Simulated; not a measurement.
# PdRb2Cl6, PBEsol: a self-consistent calculation at fixed positions

Program: an electronic-structure code (development build), plane waves with its own PAW datasets. The cell is strained, with displaced atoms. It was generated, and needn't be a real material.

## Input

Lengths are in Å, energies in eV and positions fractional. Keys for the starting density, mixing and convergence are left out.

```yaml
crystal:
  lattice:
    - [0.122517, 5.245556, 4.945069]
    - [5.377291, -0.007065, 5.074652]
    - [5.23884, 5.236688, 0.131386]
  atoms:
    - { symbol: Pd, position: [0.99858, 0.009225, 0.994921] }
    - { symbol: Rb, position: [0.261231, 0.250105, 0.249458] }
    - { symbol: Rb, position: [0.749223, 0.748513, 0.757369] }
    - { symbol: Cl, position: [0.775452, 0.228268, 0.238485] }
    - { symbol: Cl, position: [0.249852, 0.754704, 0.239522] }
    - { symbol: Cl, position: [0.232457, 0.770725, 0.761592] }
    - { symbol: Cl, position: [0.752787, 0.247108, 0.759684] }
    - { symbol: Cl, position: [0.240388, 0.244281, 0.753656] }
    - { symbol: Cl, position: [0.756976, 0.756586, 0.247722] }
kpoints:
  mp_grid: { grid: [3, 3, 3], shift: [0.5, 0.0, 0.5] }
magnetization:
  spin_polarized: false
scf:
  occupations: { method: gaussian, width: 0.0289 }
  lower_state_search: "off"
hamiltonian:
  pseudopotentials: { kind: paw }
  xc: pbesol
basis:
  ecutwfc: 420
```

## Result

- Free energy: -19715.3754 eV per cell, -2190.5973 eV per atom (its zero depends on the PAW datasets)
- Energy extrapolated to zero smearing: -19715.3754 eV per cell
- Valence electrons: 78
- k-points at the start of the run: 14
- Spin: not polarised

Electrons near each atom are the smooth valence density's integral over a sphere (radii in Å: Pd 1.40, Rb 1.40, Cl 1.28). The spheres may overlap, only waves up to 11 Å⁻¹ are summed, and the values aren't ionic charges.

| Atom | Electrons |
|---|---|
| Pd 1 | 17.07 |
| Rb 2 | 7.43 |
| Rb 3 | 7.43 |
| Cl 4 | 6.11 |
| Cl 5 | 6.06 |
| Cl 6 | 6.10 |
| Cl 7 | 6.07 |
| Cl 8 | 6.13 |
| Cl 9 | 6.10 |

Long-wave Fourier components of the smooth valence density, as the integral over the cell of the density times exp(-iG·r), in electrons:

| h k l | d, Å | Re | Im |
|---|---|---|---|
| 0 1 0 | 6.041 | 18.1 | -0.88 |
| 1 1 1 | 6.031 | 18.4 | -0.30 |
| 1 0 0 | 5.836 | 17.5 | 0.12 |
| 0 0 1 | 5.823 | 17.8 | 0.47 |
| 1 0 1 | 5.245 | 13.1 | 1.18 |
| 0 1 1 | 5.242 | 13.3 | -0.32 |
| 1 1 0 | 4.939 | 12.9 | -0.82 |
| 1 -1 0 | 3.713 | 14.8 | 0.86 |
| 1 1 2 | 3.702 | 14.6 | -0.30 |
| 1 2 1 | 3.690 | 14.7 | -1.44 |
| 2 1 1 | 3.597 | 14.3 | -1.26 |
| 0 1 -1 | 3.595 | 14.3 | -0.82 |
| 1 0 -1 | 3.506 | 14.2 | -0.40 |
| 0 2 1 | 3.193 | 9.59 | -1.03 |

This state isn't known to be the ground state.
